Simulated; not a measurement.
# NbScH2Br2, r2SCAN: a self-consistent calculation at fixed positions

Program: an electronic-structure code (development build), plane waves with its own PAW datasets. The cell is a crystal's, with a point defect. It was generated, and needn't be a real material.

## Input

Lengths are in Å, energies in eV and positions fractional. Keys for the starting density, mixing and convergence are left out.

```yaml
crystal:
  lattice:
    - [3.682799, -0.058801, -0.017561]
    - [-0.058801, 3.753293, 0.07527]
    - [-0.036009, 0.154344, 7.604569]
  atoms:
    - { symbol: Nb, position: [0.986249, 0.475512, 0.128182] }
    - { symbol: Sc, position: [0.499901, 0.017523, 0.847024] }
    - { symbol: H, position: [0.047342, 0.041583, 0.000249] }
    - { symbol: H, position: [0.490971, 0.53411, 0.991618] }
    - { symbol: Br, position: [0.993519, 0.491059, 0.662119] }
    - { symbol: Br, position: [0.451848, 0.026729, 0.324584] }
kpoints:
  mp_grid: { grid: [5, 5, 3], shift: [0.5, 0.0, 0.5] }
magnetization:
  spin_polarized: false
scf:
  occupations: { method: methfessel_paxton, width: 0.0347 }
  lower_state_search: "off"
hamiltonian:
  pseudopotentials: { kind: paw }
  xc: r2scan
total_charge: 1
basis:
  ecutwfc: 500
```

## Result

- Free energy: -12333.4877 eV per cell, -2055.5813 eV per atom (its zero depends on the PAW datasets)
- Energy extrapolated to zero smearing: -12333.4877 eV per cell
- Valence electrons: 39
- k-points at the start of the run: 38
- Spin: not polarised

Electrons near each atom are the smooth valence density's integral over a sphere (radii in Å: Nb 1.40, Sc 1.40, H 0.66, Br 1.40). The spheres may overlap, only waves up to 11 Å⁻¹ are summed, and the values aren't ionic charges.

| Atom | Electrons |
|---|---|
| Nb 1 | 10.88 |
| Sc 2 | 9.22 |
| H 3 | 0.68 |
| H 4 | 0.68 |
| Br 5 | 6.01 |
| Br 6 | 5.97 |

Long-wave Fourier components of the smooth valence density, as its integral over the cell times exp(-iG·r), in electrons:

| h k l | d, Å | Re | Im |
|---|---|---|---|
| 0 0 1 | 7.600 | 9.47 | -0.48 |
| 0 0 2 | 3.800 | -5.20 | -1.62 |
| 0 1 0 | 3.750 | -0.97 | -3.09 |
| 1 0 0 | 3.681 | 1.00 | -0.58 |
| 0 1 1 | 3.417 | -1.59 | 3.83 |
| 1 0 -1 | 3.324 | 1.45 | 5.60 |
| 0 1 -1 | 3.310 | -0.40 | -5.74 |
| 1 0 1 | 3.302 | 0.31 | -4.47 |
| 0 1 2 | 2.724 | -2.16 | 15.6 |
| 1 -1 0 | 2.669 | -14.3 | -0.98 |
| 1 0 -2 | 2.655 | 0.81 | 14.8 |
| 1 0 2 | 2.633 | 3.00 | -14.4 |
| 0 1 -2 | 2.617 | -1.79 | -13.8 |
| 1 1 0 | 2.587 | -13.7 | -1.69 |

This state isn't known to be the ground state.
